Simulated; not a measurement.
# K2PdCl6, a composed functional: a self-consistent calculation at fixed positions

Program: an electronic-structure code (development build), plane waves with its own PAW datasets. The cell matches entry 9011293 of the Crystallography Open Database, at 1.013 times its volume per atom.

## Input

Lengths are in Å, energies in eV and positions fractional. Keys for the starting density, mixing and convergence are left out.

```yaml
crystal:
  lattice:
    - [0.0, 4.08877857, 4.08877857]
    - [4.08877857, 0.0, 4.08877857]
    - [4.08877857, 4.08877857, 0.0]
  atoms:
    - { symbol: K, position: [0.25, 0.25, 0.25] }
    - { symbol: K, position: [0.75, 0.75, 0.75] }
    - { symbol: Pd, position: [0.0, 0.0, 0.0] }
    - { symbol: Cl, position: [0.7621, 0.2379, 0.2379] }
    - { symbol: Cl, position: [0.2379, 0.7621, 0.2379] }
    - { symbol: Cl, position: [0.2379, 0.7621, 0.7621] }
    - { symbol: Cl, position: [0.7621, 0.2379, 0.7621] }
    - { symbol: Cl, position: [0.2379, 0.2379, 0.7621] }
    - { symbol: Cl, position: [0.7621, 0.7621, 0.2379] }
kpoints:
  mp_grid: { grid: [4, 4, 4], shift: [0.0, 0.0, 0.0] }
magnetization:
  spin_polarized: false
scf:
  occupations: { method: fermi_dirac }
  lower_state_search: "off"
hamiltonian:
  pseudopotentials: { kind: paw }
  xc: { exchange: r2scan, correlation: pbe }
basis:
  ecutwfc: 500
```

## Result

- Free energy: -16570.7815 eV per cell, -1841.1979 eV per atom (its zero depends on the PAW datasets)
- Energy extrapolated to zero smearing: -16570.7815 eV per cell
- Valence electrons: 78
- k-points at the start of the run: 8
- Spin: not polarised

Electrons near each atom are the smooth valence density's integral over a sphere (radii in Å: K 1.40, Pd 1.40, Cl 1.28). The spheres may overlap, only waves up to 11 Å⁻¹ are summed, and the values aren't ionic charges.

| Atom | Electrons |
|---|---|
| K 1 | 8.04 |
| K 2 | 8.04 |
| Pd 3 | 20.53 |
| Cl 4 | 6.87 |
| Cl 5 | 6.87 |
| Cl 6 | 6.87 |
| Cl 7 | 6.87 |
| Cl 8 | 6.87 |
| Cl 9 | 6.87 |

Long-wave Fourier components of the smooth valence density, as its integral over the cell times exp(-iG·r), in electrons:

| h k l | d, Å | Re | Im |
|---|---|---|---|
| 0 0 1 | 4.721 | 17.1 | 0.00 |
| 0 1 0 | 4.721 | 17.1 | 0.00 |
| 1 0 0 | 4.721 | 17.1 | 0.00 |
| 1 1 1 | 4.721 | 17.1 | 0.00 |
| 0 1 1 | 4.089 | 10.8 | 0.00 |
| 1 0 1 | 4.089 | 10.8 | 0.00 |
| 1 1 0 | 4.089 | 10.8 | 0.00 |
| 0 1 -1 | 2.891 | 14.1 | 0.00 |
| 1 0 -1 | 2.891 | 14.1 | 0.00 |
| 1 1 2 | 2.891 | 14.1 | 0.00 |
| 1 2 1 | 2.891 | 14.1 | 0.00 |
| 1 -1 0 | 2.891 | 14.1 | 0.00 |
| 2 1 1 | 2.891 | 14.1 | 0.00 |
| 0 1 2 | 2.466 | 9.31 | 0.00 |

This state isn't known to be the ground state.
